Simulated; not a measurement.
# Nb2Sb2Se2, PBE: a self-consistent calculation at fixed positions

Program: an electronic-structure code (development build), plane waves with its own PAW datasets. The cell is a known structure type with other elements put in, at an estimated volume. It was generated, and needn't be a real material.

## Input

Lengths are in Å, energies in eV and positions fractional. Keys for the starting density, mixing and convergence are left out.

```yaml
crystal:
  lattice:
    - [0.0, 0.0, 5.1245]
    - [3.679946, 0.0, 0.0]
    - [1.839973, 6.55311, -2.56225]
  atoms:
    - { symbol: Nb, position: [0.6188, 0.8812, 0.2376], spin: 1, spin_axis: [-0.44174, -0.32509, 0.83617] }
    - { symbol: Nb, position: [0.3812, 0.1188, 0.7624], spin: 1, spin_axis: [0.36406, -0.26871, 0.89177] }
    - { symbol: Sb, position: [0.221, 0.5, 0.0] }
    - { symbol: Sb, position: [0.779, 0.5, 0.0] }
    - { symbol: Se, position: [0.211, 0.789, 0.422] }
    - { symbol: Se, position: [0.789, 0.211, 0.578] }
kpoints:
  mp_grid: { grid: [4, 5, 3], shift: [0.0, 0.5, 0.0] }
magnetization:
  noncollinear: true
  spin_orbit: false
scf:
  occupations: { method: cold, width: 0.2154 }
hamiltonian:
  pseudopotentials: { kind: paw }
  xc: pbe
basis:
  ecutwfc: 420
```

## Result

- Free energy: -33011.6261 eV per cell, -5501.9377 eV per atom (its zero depends on the PAW datasets)
- Energy extrapolated to zero smearing: -33011.6196 eV per cell
- Valence electrons: 88
- k-points at the start of the run: 31
- Spin: spinor wavefunctions, with every site's spin moment under 0.01 μB

Electrons near each atom are the smooth valence density's integral over a sphere (radii in Å: Nb 1.40, Sb 1.40, Se 1.40). The spheres may overlap, only waves up to 11 Å⁻¹ are summed, and the values aren't ionic charges.

| Atom | Electrons |
|---|---|
| Nb 1 | 11.26 |
| Nb 2 | 11.26 |
| Sb 3 | 13.68 |
| Sb 4 | 13.68 |
| Se 5 | 14.98 |
| Se 6 | 14.98 |

Long-wave Fourier components of the smooth valence density, as its integral over the cell times exp(-iG·r), in electrons:

| h k l | d, Å | Re | Im |
|---|---|---|---|
| 0 0 1 | 6.553 | 2.27 | 0.00 |
| 1 0 0 | 4.773 | -3.58 | 0.00 |
| 1 0 -1 | 4.773 | -3.58 | 0.00 |
| 0 1 0 | 3.543 | -2.62 | 0.00 |
| 0 1 1 | 3.543 | -2.62 | 0.00 |
| 1 0 1 | 3.325 | -2.93 | 0.00 |
| 1 0 -2 | 3.325 | -2.93 | 0.00 |
| 0 0 2 | 3.277 | 17.3 | 0.00 |
| 1 1 0 | 2.989 | 4.98 | 0.00 |
| 1 -1 -1 | 2.989 | 4.98 | 0.00 |
| 0 1 2 | 2.814 | -38.4 | 0.00 |
| 0 1 -1 | 2.814 | -38.4 | 0.00 |
| 1 1 1 | 2.720 | -21.9 | 0.00 |
| 1 1 -1 | 2.720 | -21.9 | 0.00 |

This state isn't known to be the ground state.
